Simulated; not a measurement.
# CdC2O6, PBE: a self-consistent calculation at fixed positions

Program: an electronic-structure code (development build), plane waves with its own PAW datasets. The cell is a known structure type with other elements put in, at an estimated volume. It was generated, and needn't be a real material.

## Input

Lengths are in Å, energies in eV and positions fractional. Keys for the starting density, mixing and convergence are left out.

```yaml
crystal:
  lattice:
    - [4.363123, 0.0, 0.0]
    - [-2.181561, 3.778577, 0.0]
    - [0.0, 0.0, 4.398466]
  atoms:
    - { symbol: Cd, position: [0.0, 0.0, 0.0] }
    - { symbol: C, position: [0.3333, 0.6667, 0.5] }
    - { symbol: C, position: [0.6667, 0.3333, 0.5] }
    - { symbol: O, position: [0.6243, 0.0, 0.2913] }
    - { symbol: O, position: [0.0, 0.6243, 0.2913] }
    - { symbol: O, position: [0.3757, 0.3757, 0.2913] }
    - { symbol: O, position: [0.0, 0.3757, 0.7087] }
    - { symbol: O, position: [0.3757, 0.0, 0.7087] }
    - { symbol: O, position: [0.6243, 0.6243, 0.7087] }
kpoints:
  mp_grid: { grid: [5, 5, 4], shift: [0.0, 0.0, 0.5] }
magnetization:
  spin_polarized: false
scf:
  occupations: { method: fermi_dirac }
  lower_state_search: "off"
hamiltonian:
  pseudopotentials: { kind: paw }
  xc: pbe
basis:
  ecutwfc: 420
```

## Result

- Free energy: -12142.6442 eV per cell, -1349.1827 eV per atom (its zero depends on the PAW datasets)
- Energy extrapolated to zero smearing: -12142.5352 eV per cell
- Valence electrons: 64
- k-points at the start of the run: 30
- Spin: not polarised

Electrons near each atom are the smooth valence density's integral over a sphere (radii in Å: Cd 1.40, C 1.06, O 0.95). The spheres may overlap, only waves up to 11 Å⁻¹ are summed, and the values aren't ionic charges.

| Atom | Electrons |
|---|---|
| Cd 1 | 19.24 |
| C 2 | 4.07 |
| C 3 | 4.07 |
| O 4 | 5.69 |
| O 5 | 5.69 |
| O 6 | 5.69 |
| O 7 | 5.69 |
| O 8 | 5.69 |
| O 9 | 5.69 |

Long-wave Fourier components of the smooth valence density, as its integral over the cell times exp(-iG·r), in electrons:

| h k l | d, Å | Re | Im |
|---|---|---|---|
| 0 0 1 | 4.399 | 2.69 | 0.00 |
| 0 1 0 | 3.779 | 8.62 | 0.00 |
| 1 0 0 | 3.779 | 8.62 | 0.00 |
| 1 -1 0 | 3.779 | 8.61 | 0.00 |
| 0 1 1 | 2.866 | 15.7 | 0.00 |
| 0 1 -1 | 2.866 | 15.7 | 0.00 |
| 1 0 1 | 2.866 | 15.7 | 0.00 |
| 1 0 -1 | 2.866 | 15.7 | 0.00 |
| 1 -1 1 | 2.866 | 15.7 | 0.00 |
| 1 -1 -1 | 2.866 | 15.7 | 0.00 |
| 0 0 2 | 2.199 | -4.56 | 0.00 |
| 1 1 0 | 2.182 | 3.29 | 0.00 |
| 2 -1 0 | 2.182 | 3.29 | 0.00 |
| 1 -2 0 | 2.182 | 3.29 | 0.00 |

This state isn't known to be the ground state.
